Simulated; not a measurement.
# Zn3CdC4N8, r2SCAN: a self-consistent calculation at fixed positions

Program: an electronic-structure code (development build), plane waves with its own PAW datasets. The cell is a crystal's, with a point defect. It was generated, and needn't be a real material.

## Input

Lengths are in Å, energies in eV and positions fractional. Keys for the starting density, mixing and convergence are left out.

```yaml
crystal:
  lattice:
    - [0.057002, 0.171826, 5.614162]
    - [4.534808, -4.651587, 2.714037]
    - [4.425291, 4.599072, -2.621658]
  atoms:
    - { symbol: Zn, position: [0.376396, 0.701468, 0.203851] }
    - { symbol: Zn, position: [0.92046, 0.20623, 0.29363] }
    - { symbol: Cd, position: [0.875366, 0.297717, 0.796339] }
    - { symbol: Zn, position: [0.825662, 0.798781, 0.704931] }
    - { symbol: C, position: [0.445287, 0.678858, 0.821407] }
    - { symbol: C, position: [0.880408, 0.817615, 0.321757] }
    - { symbol: C, position: [0.308525, 0.319453, 0.180086] }
    - { symbol: C, position: [0.375231, 0.183144, 0.68411] }
    - { symbol: "N", position: [0.244889, 0.736492, 0.879542] }
    - { symbol: "N", position: [0.022619, 0.883433, 0.258278] }
    - { symbol: "N", position: [0.098247, 0.263163, 0.119213] }
    - { symbol: "N", position: [0.633235, 0.121018, 0.73652] }
    - { symbol: "N", position: [0.506364, 0.382597, 0.240028] }
    - { symbol: "N", position: [0.733576, 0.762851, 0.381225] }
    - { symbol: "N", position: [0.649809, 0.619183, 0.760292] }
    - { symbol: "N", position: [0.113137, 0.234356, 0.620252] }
kpoints:
  mp_grid: { grid: [4, 3, 3], shift: [0.0, 0.5, 0.0] }
magnetization:
  spin_polarized: false
scf:
  occupations: { method: cold, width: 0.1919 }
  lower_state_search: "off"
hamiltonian:
  pseudopotentials: { kind: paw }
  xc: r2scan
basis:
  ecutwfc: 500
```

## Result

- Free energy: -22330.1435 eV per cell, -1395.6340 eV per atom (its zero depends on the PAW datasets)
- Energy extrapolated to zero smearing: -22330.1435 eV per cell
- Valence electrons: 112
- k-points at the start of the run: 19
- Spin: not polarised

Electrons near each atom are the smooth valence density's integral over a sphere (radii in Å: Zn 1.40, Cd 1.40, C 1.06, N 1.02). The spheres may overlap, only waves up to 11 Å⁻¹ are summed, and the values aren't ionic charges.

| Atom | Electrons |
|---|---|
| Zn 1 | 11.31 |
| Zn 2 | 11.36 |
| Cd 3 | 19.17 |
| Zn 4 | 11.31 |
| C 5 | 5.09 |
| C 6 | 5.02 |
| C 7 | 4.89 |
| C 8 | 4.79 |
| N 9 | 5.32 |
| N 10 | 5.24 |
| N 11 | 5.26 |
| N 12 | 5.28 |
| N 13 | 5.27 |
| N 14 | 5.32 |
| N 15 | 5.31 |
| N 16 | 5.26 |

Long-wave Fourier components of the smooth valence density, as its integral over the cell times exp(-iG·r), in electrons:

| h k l | d, Å | Re | Im |
|---|---|---|---|
| 0 1 0 | 6.528 | -2.45 | -7.08 |
| 0 0 1 | 6.448 | 2.32 | 6.97 |
| 1 0 0 | 4.949 | 15.4 | 15.7 |
| 1 1 0 | 4.798 | 14.1 | -17.0 |
| 1 0 -1 | 4.708 | 16.9 | -13.6 |
| 0 1 -1 | 4.705 | -13.8 | -0.31 |
| 1 1 -1 | 4.693 | 6.26 | 6.57 |
| 0 1 1 | 4.479 | -1.86 | -3.39 |
| 1 0 1 | 3.437 | -21.9 | -5.48 |
| 1 -1 0 | 3.427 | 5.32 | 22.1 |
| 1 1 1 | 3.341 | 15.3 | -18.6 |
| 1 -1 -1 | 3.301 | -17.9 | 15.2 |
| 1 2 -1 | 3.286 | 7.37 | 23.9 |
| 1 2 0 | 3.279 | -24.9 | 9.05 |

This state isn't known to be the ground state.
